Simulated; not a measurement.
# AlAuF4, PBE: a self-consistent calculation at fixed positions

Program: an electronic-structure code (development build), plane waves with its own PAW datasets. The cell is a known structure type with other elements put in, at an estimated volume. It was generated, and needn't be a real material.

## Input

Lengths are in Å, energies in eV and positions fractional. Keys for the starting density, mixing and convergence are left out.

```yaml
crystal:
  lattice:
    - [-2.55572, 2.55572, 3.463262]
    - [2.55572, -2.55572, 3.463262]
    - [2.55572, 2.55572, -3.463262]
  atoms:
    - { symbol: Al, position: [0.0, 0.0, 0.0] }
    - { symbol: Au, position: [0.25, 0.75, 0.5] }
    - { symbol: F, position: [0.389, 0.35, 0.503] }
    - { symbol: F, position: [0.65, 0.153, 0.039] }
    - { symbol: F, position: [0.847, 0.886, 0.497] }
    - { symbol: F, position: [0.114, 0.611, 0.961] }
kpoints:
  mp_grid: { grid: [5, 5, 5], shift: [0.5, 0.5, 0.5] }
magnetization:
  spin_polarized: false
scf:
  occupations: { method: fermi_dirac, width: 0.0481 }
  lower_state_search: "off"
hamiltonian:
  pseudopotentials: { kind: paw }
  xc: pbe
basis:
  ecutwfc: 420
```

## Result

- Free energy: -16919.1085 eV per cell, -2819.8514 eV per atom (its zero depends on the PAW datasets)
- Energy extrapolated to zero smearing: -16919.1029 eV per cell
- Valence electrons: 50
- k-points at the start of the run: 21
- Spin: not polarised

Electrons near each atom are the smooth valence density's integral over a sphere (radii in Å: Al 1.40, Au 1.40, F 0.96). The spheres may overlap, only waves up to 11 Å⁻¹ are summed, and the values aren't ionic charges.

| Atom | Electrons |
|---|---|
| Al 1 | 2.09 |
| Au 2 | 17.88 |
| F 3 | 6.66 |
| F 4 | 6.66 |
| F 5 | 6.66 |
| F 6 | 6.66 |

Long-wave Fourier components of the smooth valence density, as its integral over the cell times exp(-iG·r), in electrons:

| h k l | d, Å | Re | Im |
|---|---|---|---|
| 1 0 0 | 4.113 | 0.68 | -12.4 |
| 0 1 0 | 4.113 | 0.68 | 12.4 |
| 0 1 -1 | 4.113 | 0.68 | -12.4 |
| 1 0 -1 | 4.113 | 0.68 | 12.4 |
| 0 0 1 | 3.614 | -13.3 | 0.00 |
| 1 -1 0 | 3.614 | -13.3 | 0.00 |
| 1 1 -1 | 3.463 | -10.3 | 0.00 |
| 1 -1 1 | 2.556 | -9.01 | 0.00 |
| 1 -1 -1 | 2.556 | -9.01 | 0.00 |
| 1 1 0 | 2.501 | 9.95 | 19.0 |
| 0 2 -1 | 2.501 | 9.95 | -19.0 |
| 2 0 -1 | 2.501 | 9.95 | -19.0 |
| 1 1 -2 | 2.501 | 9.95 | 19.0 |
| 0 1 1 | 2.171 | -3.08 | -9.66 |

This state isn't known to be the ground state.
